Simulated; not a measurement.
# Zn2Cr4Se7S, PBEsol: a self-consistent calculation at fixed positions

Program: an electronic-structure code (development build), plane waves with its own PAW datasets. The cell is a crystal's, with a point defect. It was generated, and needn't be a real material.

## Input

Lengths are in Å, energies in eV and positions fractional. Keys for the starting density, mixing and convergence are left out.

```yaml
crystal:
  lattice:
    - [0.018948, 5.181707, 5.040097]
    - [5.073768, 0.072852, 4.986194]
    - [5.225833, 5.279869, -0.079213]
  atoms:
    - { symbol: Zn, position: [0.042022, 0.005368, 0.986563] }
    - { symbol: Zn, position: [0.30658, 0.244364, 0.207631] }
    - { symbol: Cr, position: [0.638815, 0.615455, 0.6199] }
    - { symbol: Cr, position: [0.164124, 0.605902, 0.609778] }
    - { symbol: Cr, position: [0.664681, 0.604065, 0.120544] }
    - { symbol: Cr, position: [0.584456, 0.104575, 0.673315] }
    - { symbol: Se, position: [0.422887, 0.397157, 0.364827] }
    - { symbol: S, position: [0.439136, 0.818404, 0.863991] }
    - { symbol: Se, position: [0.326872, 0.411436, 0.875298] }
    - { symbol: Se, position: [0.893431, 0.420638, 0.853639] }
    - { symbol: Se, position: [0.807102, 0.374507, 0.407579] }
    - { symbol: Se, position: [0.871955, 0.851002, 0.854067] }
    - { symbol: Se, position: [0.358514, 0.803664, 0.405763] }
    - { symbol: Se, position: [0.843121, 0.85391, 0.429596] }
kpoints:
  mp_grid: { grid: [3, 3, 3], shift: [0.0, 0.5, 0.5] }
magnetization:
  spin_polarized: false
scf:
  occupations: { method: cold, width: 0.049 }
  lower_state_search: "off"
hamiltonian:
  pseudopotentials: { kind: paw }
  xc: pbesol
basis:
  ecutwfc: 420
```

## Result

- Free energy: -58812.6411 eV per cell, -4200.9029 eV per atom (its zero depends on the PAW datasets)
- Energy extrapolated to zero smearing: -58812.6407 eV per cell
- Valence electrons: 198
- k-points at the start of the run: 14
- Spin: not polarised

Electrons near each atom are the smooth valence density's integral over a sphere (radii in Å: Zn 1.40, Cr 1.40, Se 1.40, S 1.32). The spheres may overlap, only waves up to 11 Å⁻¹ are summed, and the values aren't ionic charges.

| Atom | Electrons |
|---|---|
| Zn 1 | 11.19 |
| Zn 2 | 11.45 |
| Cr 3 | 13.67 |
| Cr 4 | 14.41 |
| Cr 5 | 13.91 |
| Cr 6 | 13.55 |
| Se 7 | 15.31 |
| S 8 | 5.49 |
| Se 9 | 15.41 |
| Se 10 | 15.30 |
| Se 11 | 15.22 |
| Se 12 | 15.20 |
| Se 13 | 15.56 |
| Se 14 | 15.16 |

Long-wave Fourier components of the smooth valence density, as its integral over the cell times exp(-iG·r), in electrons:

| h k l | d, Å | Re | Im |
|---|---|---|---|
| 0 0 1 | 6.048 | -17.5 | 13.3 |
| 1 1 1 | 5.923 | -29.2 | -18.2 |
| 1 0 0 | 5.898 | -10.7 | 15.2 |
| 0 1 0 | 5.814 | -30.2 | 12.4 |
| 1 0 1 | 5.192 | 8.91 | 8.77 |
| 0 1 1 | 5.137 | -2.25 | -11.8 |
| 1 1 0 | 5.051 | 0.76 | 10.7 |
| 1 1 2 | 3.713 | 11.4 | 2.34 |
| 1 0 -1 | 3.650 | 27.3 | -18.5 |
| 0 1 -1 | 3.628 | 14.8 | -12.1 |
| 2 1 1 | 3.613 | 27.2 | 1.07 |
| 1 -1 0 | 3.593 | 26.8 | -5.76 |
| 1 2 1 | 3.556 | 17.0 | -2.00 |
| 1 0 2 | 3.160 | 16.6 | 21.1 |

This state isn't known to be the ground state.
